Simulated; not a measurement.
# CoO2H, CAM-B3LYP: a self-consistent calculation at fixed positions

Program: an electronic-structure code (development build), plane waves with its own PAW datasets. The cell is strained, with displaced atoms. It was generated, and needn't be a real material.

## Input

Lengths are in Å, energies in eV and positions fractional. Keys for the starting density, mixing and convergence are left out.

```yaml
crystal:
  lattice:
    - [2.850941, -0.103143, 0.007199]
    - [-1.514795, 2.610054, -0.049514]
    - [-1.444177, 0.822884, 4.337465]
  atoms:
    - { symbol: Co, position: [0.990872, 0.99561, 0.001576], spin: 3.0 }
    - { symbol: O, position: [0.402931, 0.623516, 0.201188] }
    - { symbol: O, position: [0.597257, 0.391947, 0.781965] }
    - { symbol: H, position: [0.503029, 0.52321, 0.490204] }
kpoints:
  mp_grid: { grid: [5, 4, 3], shift: [0, 0, 0] }
magnetization:
  spin_polarized: true
scf:
  occupations: { method: fermi_dirac }
hamiltonian:
  pseudopotentials: { kind: paw }
  xc: cam_b3lyp
basis:
  ecutwfc: 420
```

## Result

The hybrid ran on the mesh above. Its free energy and density were then corrected to a 7×7×4 mesh, by adding the change that a BLYP run showed between the two meshes.

- Free energy: -6286.6235 eV per cell, -1571.6559 eV per atom (its zero depends on the PAW datasets)
- Valence electrons: 30
- k-points at the start of the run: 31
- Spin: collinear, with every site's spin moment under 0.01 μB

Electrons near each atom are the smooth valence density's integral over a sphere (radii in Å: Co 1.39, O 0.95, H 0.66). The spheres may overlap, only waves up to 11 Å⁻¹ are summed, and the values aren't ionic charges.

| Atom | Electrons |
|---|---|
| Co 1 | 17.85 |
| O 2 | 5.85 |
| O 3 | 5.80 |
| H 4 | 0.70 |

Long-wave Fourier components of the smooth valence density, as the integral over the cell of the density times exp(-iG·r), in electrons:

| h k l | d, Å | Re | Im |
|---|---|---|---|
| 0 0 1 | 4.354 | 16.3 | -0.03 |
| 0 1 0 | 2.522 | 5.00 | 0.66 |
| 1 -1 -1 | 2.506 | 3.91 | 0.46 |
| 1 -1 0 | 2.404 | 13.1 | 0.46 |
| 1 0 0 | 2.368 | 4.37 | 0.63 |
| 0 1 1 | 2.348 | 14.5 | 0.18 |
| 1 0 -1 | 2.275 | 13.4 | 0.54 |
| 0 0 2 | 2.177 | 4.61 | -0.80 |
| 0 1 -1 | 2.047 | 4.83 | 0.83 |
| 1 -1 -2 | 1.996 | 5.74 | 0.70 |
| 1 0 1 | 1.928 | 5.14 | 0.24 |
| 1 -1 1 | 1.849 | 14.0 | 0.67 |
| 0 1 2 | 1.793 | 13.4 | 0.35 |
| 1 0 -2 | 1.786 | 13.3 | 0.17 |

This state isn't known to be the ground state. A hybrid can settle in a wrong state on a partly filled d or f shell, so these values are doubtful.
